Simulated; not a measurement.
# Cu2ZnSnS5H4, PBE: a self-consistent calculation at fixed positions

Program: an electronic-structure code (development build), plane waves with its own PAW datasets. The cell is a stack of two films. It was generated, and needn't be a real material.

## Input

Lengths are in Å, energies in eV and positions fractional. Keys for the starting density, mixing and convergence are left out.

```yaml
crystal:
  lattice:
    - [5.542554, 0.153466, 0.12751]
    - [-0.143846, -5.079399, -0.080769]
    - [0.185156, 0.125126, 8.101003]
  atoms:
    - { symbol: Cu, position: [0.34589, 0.034715, 0.083955] }
    - { symbol: Cu, position: [0.831925, 0.032094, 0.447958] }
    - { symbol: Zn, position: [0.341165, 0.558664, 0.447145] }
    - { symbol: Sn, position: [0.848358, 0.549425, 0.094169] }
    - { symbol: S, position: [0.600722, 0.792431, 0.61266] }
    - { symbol: S, position: [0.586173, 0.298102, 0.273306] }
    - { symbol: S, position: [0.096261, 0.303189, 0.629503] }
    - { symbol: S, position: [0.094773, 0.784777, 0.270666] }
    - { symbol: S, position: [0.001592, 0.518663, 0.859334] }
    - { symbol: H, position: [0.334693, 0.740678, 0.861872] }
    - { symbol: H, position: [0.655638, 0.3036, 0.860701] }
    - { symbol: H, position: [0.327242, 0.952584, 0.858332] }
    - { symbol: H, position: [0.660546, 0.094729, 0.862724] }
kpoints:
  mp_grid: { grid: [3, 4, 3], shift: [0.0, 0.5, 0.5] }
magnetization:
  spin_polarized: false
scf:
  occupations: { method: fermi_dirac }
  lower_state_search: "off"
hamiltonian:
  pseudopotentials: { kind: paw }
  xc: pbe
basis:
  ecutwfc: 420
```

## Result

- Free energy: -27162.8180 eV per cell, -2089.4475 eV per atom (its zero depends on the PAW datasets)
- Energy extrapolated to zero smearing: -27162.7173 eV per cell
- Valence electrons: 98
- k-points at the start of the run: 18
- Spin: not polarised

Electrons near each atom are the smooth valence density's integral over a sphere (radii in Å: Cu 1.40, Zn 1.40, Sn 1.40, S 1.32, H 0.66). The spheres may overlap, only waves up to 11 Å⁻¹ are summed, and the values aren't ionic charges.

| Atom | Electrons |
|---|---|
| Cu 1 | 18.30 |
| Cu 2 | 18.55 |
| Zn 3 | 11.46 |
| Sn 4 | 12.76 |
| S 5 | 5.30 |
| S 6 | 5.41 |
| S 7 | 5.29 |
| S 8 | 5.49 |
| S 9 | 5.65 |
| H 10 | 0.54 |
| H 11 | 0.59 |
| H 12 | 0.60 |
| H 13 | 0.57 |

Long-wave Fourier components of the smooth valence density, as its integral over the cell times exp(-iG·r), in electrons:

| h k l | d, Å | Re | Im |
|---|---|---|---|
| 0 0 1 | 8.092 | -5.19 | -21.9 |
| 1 0 0 | 5.532 | 2.39 | 1.18 |
| 0 1 0 | 5.072 | 9.35 | 0.64 |
| 1 0 1 | 4.665 | -3.96 | -8.08 |
| 1 0 -1 | 4.475 | -3.59 | -13.7 |
| 0 1 -1 | 4.356 | -2.72 | 6.05 |
| 0 1 1 | 4.242 | -2.28 | -7.73 |
| 0 0 2 | 4.046 | 24.0 | -6.44 |
| 1 -1 0 | 3.845 | -7.93 | -0.65 |
| 1 1 0 | 3.640 | -3.80 | 1.76 |
| 1 -1 1 | 3.547 | -32.8 | -44.8 |
| 1 -1 -1 | 3.403 | -4.19 | -47.0 |
| 1 0 2 | 3.337 | -8.58 | 7.69 |
| 1 1 1 | 3.330 | -26.2 | -32.0 |

This state isn't known to be the ground state.
